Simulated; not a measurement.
# Nb2P2Se2Sc2S2, r2SCAN: a self-consistent calculation at fixed positions

Program: an electronic-structure code (development build), plane waves with its own PAW datasets. The cell is a stack of two films. It was generated, and needn't be a real material.

## Input

Lengths are in Å, energies in eV and positions fractional. Keys for the starting density, mixing and convergence are left out.

```yaml
crystal:
  lattice:
    - [4.84254, 0.059554, -0.069851]
    - [0.042427, 3.414963, 0.035609]
    - [-0.146396, 0.104757, 10.085371]
  atoms:
    - { symbol: Nb, position: [0.748463, 0.465961, 0.49192], spin: -1.0 }
    - { symbol: Nb, position: [0.742048, 0.490833, 0.244648], spin: 1.0 }
    - { symbol: P, position: [0.422195, 0.970025, 0.377111] }
    - { symbol: P, position: [0.038152, 0.96278, 0.37053] }
    - { symbol: Se, position: [0.751646, 0.026342, 0.050574] }
    - { symbol: Se, position: [0.25154, 0.420222, 0.124765] }
    - { symbol: Sc, position: [0.453955, 0.921214, 0.692238] }
    - { symbol: Sc, position: [0.941493, 0.37095, 0.877663] }
    - { symbol: S, position: [0.951195, 0.861611, 0.685825] }
    - { symbol: S, position: [0.472946, 0.431449, 0.90329] }
kpoints:
  mp_grid: { grid: [4, 5, 2], shift: [0.0, 0.0, 0.5] }
magnetization:
  spin_polarized: true
scf:
  occupations: { method: fermi_dirac, width: 0.0165 }
hamiltonian:
  pseudopotentials: { kind: paw }
  xc: r2scan
basis:
  ecutwfc: 500
```

## Result

- Free energy: -27699.7174 eV per cell, -2769.9717 eV per atom (its zero depends on the PAW datasets)
- Energy extrapolated to zero smearing: -27699.7161 eV per cell
- Valence electrons: 102
- k-points at the start of the run: 20
- Spin: collinear, with every site's spin moment under 0.01 μB

Electrons near each atom are the smooth valence density's integral over a sphere (radii in Å: Nb 1.40, P 1.39, Se 1.40, Sc 1.40, S 1.32). The spheres may overlap, only waves up to 11 Å⁻¹ are summed, and the values aren't ionic charges.

| Atom | Electrons |
|---|---|
| Nb 1 | 11.64 |
| Nb 2 | 11.69 |
| P 3 | 5.27 |
| P 4 | 5.43 |
| Se 5 | 15.50 |
| Se 6 | 15.16 |
| Sc 7 | 9.71 |
| Sc 8 | 10.01 |
| S 9 | 5.65 |
| S 10 | 5.68 |

Long-wave Fourier components of the smooth valence density, as its integral over the cell times exp(-iG·r), in electrons:

| h k l | d, Å | Re | Im |
|---|---|---|---|
| 0 0 1 | 10.081 | 13.5 | -9.81 |
| 0 0 2 | 5.040 | 3.20 | -10.6 |
| 1 0 0 | 4.840 | -0.71 | 18.6 |
| 1 0 -1 | 4.414 | 1.01 | -1.89 |
| 1 0 1 | 4.314 | 5.86 | -3.05 |
| 1 0 -2 | 3.543 | 8.54 | 4.12 |
| 1 0 2 | 3.441 | -4.01 | 16.2 |
| 0 1 0 | 3.414 | -9.16 | -9.34 |
| 0 0 3 | 3.360 | -2.96 | -10.8 |
| 0 1 1 | 3.254 | -5.89 | -0.47 |
| 0 1 -1 | 3.212 | 4.74 | -22.0 |
| 0 1 2 | 2.855 | 4.51 | -11.4 |
| 1 1 0 | 2.823 | -4.17 | -0.29 |
| 1 0 -3 | 2.799 | 1.07 | 0.45 |

This state isn't known to be the ground state.
